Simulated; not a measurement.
# Co2Se2Ga, a composed functional: a self-consistent calculation at fixed positions

Program: an electronic-structure code (development build), plane waves with its own PAW datasets. The cell is a crystal's, with a point defect. It was generated, and needn't be a real material.

## Input

Lengths are in Å, energies in eV and positions fractional. Keys for the starting density, mixing and convergence are left out.

```yaml
crystal:
  lattice:
    - [2.059106, 3.482406, 0.018121]
    - [-2.052777, 3.478752, -0.093457]
    - [0.15062, -0.058715, 5.438448]
  atoms:
    - { symbol: Co, position: [0.965471, 0.996804, 0.017077], spin: 3.0 }
    - { symbol: Co, position: [0.005488, 0.968387, 0.499136], spin: 3.0 }
    - { symbol: Se, position: [0.372483, 0.346854, 0.232215], spin: 0.0 }
    - { symbol: Se, position: [0.649109, 0.626425, 0.736416], spin: 0.0 }
    - { symbol: Ga, position: [0.70374, 0.691841, 0.302692], spin: 0.0 }
kpoints:
  mp_grid: { grid: [5, 5, 4], shift: [0, 0, 0] }
magnetization:
  spin_polarized: true
scf:
  occupations: { method: fermi_dirac }
hamiltonian:
  pseudopotentials: { kind: paw }
  xc:
    exchange: pbe
    correlation: pbe
    exx: { coeff: 0.463, omega: 0.104 }
basis:
  ecutwfc: 420
```

## Result

- Free energy: -24974.5029 eV per cell, -4994.9006 eV per atom (its zero depends on the PAW datasets)
- Energy extrapolated to zero smearing: -24974.4985 eV per cell
- Valence electrons: 79
- k-points at the start of the run: 51
- Spin: collinear
- Total spin moment of the cell: about 4.0 μB

Electrons near each atom are the smooth valence density's integral over a sphere (radii in Å: Co 1.39, Se 1.40, Ga 1.40). The spheres may overlap, only waves up to 11 Å⁻¹ are summed, and the values aren't ionic charges. The spin moments are the program's own, from other spheres that don't overlap.

| Atom | Electrons | Spin moment, μB |
|---|---|---|
| Co 1 | 16.42 | 1.93 |
| Co 2 | 16.56 | 1.91 |
| Se 3 | 15.45 | 0.02 |
| Se 4 | 15.20 | 0.05 |
| Ga 5 | 12.64 | 0.00 |

Long-wave Fourier components of the smooth valence density, as its integral over the cell times exp(-iG·r), in electrons:

| h k l | d, Å | Re | Im |
|---|---|---|---|
| 0 0 1 | 5.431 | -3.41 | -12.3 |
| 1 0 0 | 3.541 | 8.56 | 13.0 |
| 0 1 0 | 3.533 | 8.11 | 10.9 |
| 1 1 0 | 3.480 | 14.5 | -0.58 |
| 0 1 -1 | 3.044 | 9.85 | -6.87 |
| 1 0 1 | 3.017 | -7.83 | 0.81 |
| 1 1 -1 | 2.959 | -14.3 | -0.88 |
| 1 0 -1 | 2.918 | 8.01 | -3.33 |
| 1 1 1 | 2.902 | 18.0 | 10.3 |
| 0 1 1 | 2.886 | -7.11 | -6.39 |
| 0 0 2 | 2.716 | -3.00 | -1.15 |
| 0 1 -2 | 2.216 | 38.2 | -0.75 |
| 1 0 2 | 2.194 | 28.7 | -5.78 |
| 1 1 -2 | 2.164 | 23.8 | 12.9 |

This state isn't known to be the ground state.
